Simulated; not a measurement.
# TeAg2Br6, PBE0: a self-consistent calculation at fixed positions

Program: an electronic-structure code (development build), plane waves with its own PAW datasets. The cell is a known structure type with other elements put in, then strained and with its atoms displaced. It was generated, and needn't be a real material.

## Input

Lengths are in Å, energies in eV and positions fractional. Keys for the starting density, mixing and convergence are left out.

```yaml
crystal:
  lattice:
    - [0.038385, 5.124965, 5.147009]
    - [5.147076, 0.048133, 5.137261]
    - [5.065092, 5.033232, 0.130117]
  atoms:
    - { symbol: Te, position: [0.976578, 0.999092, 0.998968] }
    - { symbol: Ag, position: [0.244454, 0.238136, 0.264256] }
    - { symbol: Ag, position: [0.739182, 0.774522, 0.758915] }
    - { symbol: Br, position: [0.733192, 0.276237, 0.248231] }
    - { symbol: Br, position: [0.247665, 0.759065, 0.27304] }
    - { symbol: Br, position: [0.247481, 0.754647, 0.784334] }
    - { symbol: Br, position: [0.75124, 0.257692, 0.766983] }
    - { symbol: Br, position: [0.292025, 0.197227, 0.752088] }
    - { symbol: Br, position: [0.765078, 0.749429, 0.25527] }
kpoints:
  mp_grid: { grid: [2, 2, 2], shift: [0, 0, 0] }
magnetization:
  spin_polarized: false
scf:
  occupations: { method: fermi_dirac, width: 0.0802 }
hamiltonian:
  pseudopotentials: { kind: paw }
  xc: pbe0
basis:
  ecutwfc: 420
```

## Result

The hybrid ran on the mesh above. Its free energy and density were then corrected to a 3×3×3 mesh, by adding the change that a PBE run showed between the two meshes.

- Free energy: -38878.5792 eV per cell, -4319.8421 eV per atom (its zero depends on the PAW datasets)
- Valence electrons: 96
- k-points at the start of the run: 8
- Spin: not polarised

Electrons near each atom are the smooth valence density's integral over a sphere (radii in Å: Te 1.40, Ag 1.40, Br 1.40). The spheres may overlap, only waves up to 11 Å⁻¹ are summed, and the values aren't ionic charges.

| Atom | Electrons |
|---|---|
| Te 1 | 14.37 |
| Ag 2 | 17.61 |
| Ag 3 | 17.63 |
| Br 4 | 6.11 |
| Br 5 | 6.09 |
| Br 6 | 6.24 |
| Br 7 | 6.26 |
| Br 8 | 6.12 |
| Br 9 | 6.25 |

Long-wave Fourier components of the smooth valence density, as its integral over the cell times exp(-iG·r), in electrons:

| h k l | d, Å | Re | Im |
|---|---|---|---|
| 1 1 1 | 5.941 | 12.3 | 1.70 |
| 1 0 0 | 5.881 | 11.4 | 1.92 |
| 0 1 0 | 5.865 | 18.3 | 0.27 |
| 0 0 1 | 5.741 | 13.6 | -0.13 |
| 0 1 1 | 5.086 | -9.09 | 5.45 |
| 1 1 0 | 5.074 | -9.16 | 0.80 |
| 1 0 1 | 5.053 | -9.63 | 1.41 |
| 1 2 1 | 3.636 | 30.7 | -1.98 |
| 2 1 1 | 3.631 | 30.8 | 5.34 |
| 1 -1 0 | 3.601 | 30.1 | -0.07 |
| 1 1 2 | 3.568 | 31.2 | 1.54 |
| 1 0 -1 | 3.550 | 30.8 | 5.91 |
| 0 1 -1 | 3.532 | 30.7 | -1.00 |
| 2 2 1 | 3.101 | 12.9 | 2.58 |

This state isn't known to be the ground state.
